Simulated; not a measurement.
# O8Hg2W2, r2SCAN: a self-consistent calculation at fixed positions

Program: an electronic-structure code (development build), plane waves with its own PAW datasets. The cell is a slab in vacuum. It was generated, and needn't be a real material.

## Input

Lengths are in Å, energies in eV and positions fractional. Keys for the starting density, mixing and convergence are left out.

```yaml
crystal:
  lattice:
    - [5.451223, 0.0, 0.0]
    - [0.042308, -6.332292, 0.0]
    - [0.0, 0.0, 21.08167136]
  atoms:
    - { symbol: O, position: [0.120771, 0.378551, 0.53251144] }
    - { symbol: O, position: [0.391858, 0.377674, 0.40319384] }
    - { symbol: O, position: [0.910206, 0.63812, 0.40427881] }
    - { symbol: O, position: [0.620931, 0.638129, 0.53551056] }
    - { symbol: O, position: [0.570586, 0.103994, 0.52457216] }
    - { symbol: O, position: [0.943017, 0.105774, 0.41709866] }
    - { symbol: O, position: [0.453381, 0.890398, 0.41381903] }
    - { symbol: O, position: [0.064909, 0.89099, 0.52213478] }
    - { symbol: Hg, position: [0.281672, 0.685418, 0.59680616] }
    - { symbol: Hg, position: [0.764175, 0.313345, 0.59189144] }
    - { symbol: W, position: [0.2521, 0.185246, 0.47010761] }
    - { symbol: W, position: [0.75913, 0.827087, 0.46372203] }
kpoints:
  mp_grid: { grid: [4, 3, 1], shift: [0.5, 0.0, 0.0] }
magnetization:
  spin_polarized: false
scf:
  occupations: { method: fermi_dirac }
  lower_state_search: "off"
hamiltonian:
  pseudopotentials: { kind: paw }
  xc: r2scan
efield:
  axis: 3
  dipole_correction: true
basis:
  ecutwfc: 500
```

## Result

- Free energy: -52986.5821 eV per cell, -4415.5485 eV per atom (its zero depends on the PAW datasets)
- Energy extrapolated to zero smearing: -52986.4674 eV per cell
- Valence electrons: 116
- k-points at the start of the run: 6
- Spin: not polarised

Electrons near each atom are the smooth valence density's integral over a sphere (radii in Å: O 0.95, Hg 1.40, W 1.40). The spheres may overlap, only waves up to 11 Å⁻¹ are summed, and the values aren't ionic charges.

| Atom | Electrons |
|---|---|
| O 1 | 5.60 |
| O 2 | 5.36 |
| O 3 | 5.44 |
| O 4 | 5.54 |
| O 5 | 5.57 |
| O 6 | 5.48 |
| O 7 | 5.47 |
| O 8 | 5.56 |
| Hg 9 | 18.34 |
| Hg 10 | 18.36 |
| W 11 | 12.15 |
| W 12 | 12.26 |

Long-wave Fourier components of the smooth valence density, as its integral over the cell times exp(-iG·r), in electrons:

| h k l | d, Å | Re | Im |
|---|---|---|---|
| 0 0 1 | 21.082 | -103 | 7.65 |
| 0 0 2 | 10.541 | 69.9 | -11.8 |
| 0 0 3 | 7.027 | -28.4 | 10.8 |
| 0 1 0 | 6.332 | -1.71 | 0.66 |
| 0 1 1 | 6.065 | -0.53 | -10.2 |
| 0 1 -1 | 6.065 | -0.73 | 9.84 |
| 1 0 0 | 5.451 | -1.03 | 0.27 |
| 0 1 2 | 5.428 | 5.99 | 16.1 |
| 0 1 -2 | 5.428 | 6.94 | -18.0 |
| 1 0 1 | 5.277 | 1.02 | -1.86 |
| 1 0 -1 | 5.277 | 0.24 | 0.91 |
| 0 0 4 | 5.270 | -7.32 | -5.74 |
| 1 0 2 | 4.842 | -0.02 | 3.17 |
| 1 0 -2 | 4.842 | 0.77 | -1.44 |

This state isn't known to be the ground state.
